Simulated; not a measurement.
# Cr2Te2O6PtNa2H6, r2SCAN: a self-consistent calculation at fixed positions

Program: an electronic-structure code (development build), plane waves with its own PAW datasets. The cell is a stack of two films. It was generated, and needn't be a real material.

## Input

Lengths are in Å, energies in eV and positions fractional. Keys for the starting density, mixing and convergence are left out.

```yaml
crystal:
  lattice:
    - [6.431276, -0.018925, -0.018328]
    - [0.534943, -4.180311, -0.001299]
    - [-0.02495, -0.000393, 8.891916]
  atoms:
    - { symbol: Cr, position: [0.946325, 0.267711, 0.246547] }
    - { symbol: Cr, position: [0.566462, 0.459393, 0.091332] }
    - { symbol: Te, position: [0.296935, 0.091792, 0.116233] }
    - { symbol: Te, position: [0.837707, 0.823464, 0.06468] }
    - { symbol: O, position: [0.449026, 0.746925, 0.510676] }
    - { symbol: O, position: [0.412865, 0.750043, 0.854231] }
    - { symbol: O, position: [0.004524, 0.743065, 0.659014] }
    - { symbol: O, position: [0.12708, 0.23928, 0.839617] }
    - { symbol: O, position: [0.165798, 0.236709, 0.497698] }
    - { symbol: O, position: [0.572367, 0.242429, 0.688716] }
    - { symbol: Pt, position: [0.288739, 0.49255, 0.67365] }
    - { symbol: Na, position: [0.785581, 0.487542, 0.875656] }
    - { symbol: Na, position: [0.788294, 0.493083, 0.474927] }
    - { symbol: H, position: [0.536643, 0.895673, 0.55782] }
    - { symbol: H, position: [0.313621, 0.89657, 0.883404] }
    - { symbol: H, position: [0.017549, 0.896219, 0.587176] }
    - { symbol: H, position: [0.042313, 0.08972, 0.793674] }
    - { symbol: H, position: [0.26528, 0.093593, 0.468381] }
    - { symbol: H, position: [0.560723, 0.085239, 0.765235] }
kpoints:
  mp_grid: { grid: [3, 4, 2], shift: [0.0, 0.5, 0.0] }
magnetization:
  spin_polarized: false
scf:
  occupations: { method: gaussian, width: 0.0317 }
  lower_state_search: "off"
hamiltonian:
  pseudopotentials: { kind: paw }
  xc: r2scan
basis:
  ecutwfc: 500
```

## Result

- Free energy: -39765.8035 eV per cell, -2092.9370 eV per atom (its zero depends on the PAW datasets)
- Energy extrapolated to zero smearing: -39765.8035 eV per cell
- Valence electrons: 138
- k-points at the start of the run: 12
- Spin: not polarised

Electrons near each atom are the smooth valence density's integral over a sphere (radii in Å: Cr 1.40, Te 1.40, O 0.95, Pt 1.40, Na 1.40, H 0.66). The spheres may overlap, only waves up to 11 Å⁻¹ are summed, and the values aren't ionic charges.

| Atom | Electrons |
|---|---|
| Cr 1 | 13.11 |
| Cr 2 | 13.26 |
| Te 3 | 14.21 |
| Te 4 | 14.35 |
| O 5 | 5.79 |
| O 6 | 5.90 |
| O 7 | 5.92 |
| O 8 | 5.82 |
| O 9 | 5.91 |
| O 10 | 5.89 |
| Pt 11 | 17.07 |
| Na 12 | 8.82 |
| Na 13 | 8.34 |
| H 14 | 1.02 |
| H 15 | 1.39 |
| H 16 | 1.20 |
| H 17 | 1.05 |
| H 18 | 1.39 |
| H 19 | 1.09 |

Long-wave Fourier components of the smooth valence density, as its integral over the cell times exp(-iG·r), in electrons:

| h k l | d, Å | Re | Im |
|---|---|---|---|
| 0 0 1 | 8.892 | 14.2 | 6.55 |
| 1 0 0 | 6.377 | 0.28 | -4.45 |
| 1 0 -1 | 5.196 | -18.7 | 20.2 |
| 1 0 1 | 5.168 | 11.2 | 3.15 |
| 0 0 2 | 4.446 | 3.44 | -32.3 |
| 0 1 0 | 4.179 | -21.2 | -11.0 |
| 0 1 1 | 3.782 | -1.28 | -12.9 |
| 0 1 -1 | 3.782 | 20.7 | 16.1 |
| 1 1 0 | 3.724 | -3.05 | -18.6 |
| 1 0 -2 | 3.657 | 2.03 | 1.45 |
| 1 0 2 | 3.637 | -18.9 | 20.9 |
| 1 1 -1 | 3.439 | 18.8 | -6.19 |
| 1 1 1 | 3.431 | -20.7 | -0.66 |
| 1 -1 0 | 3.304 | 16.9 | -5.99 |

This state isn't known to be the ground state.
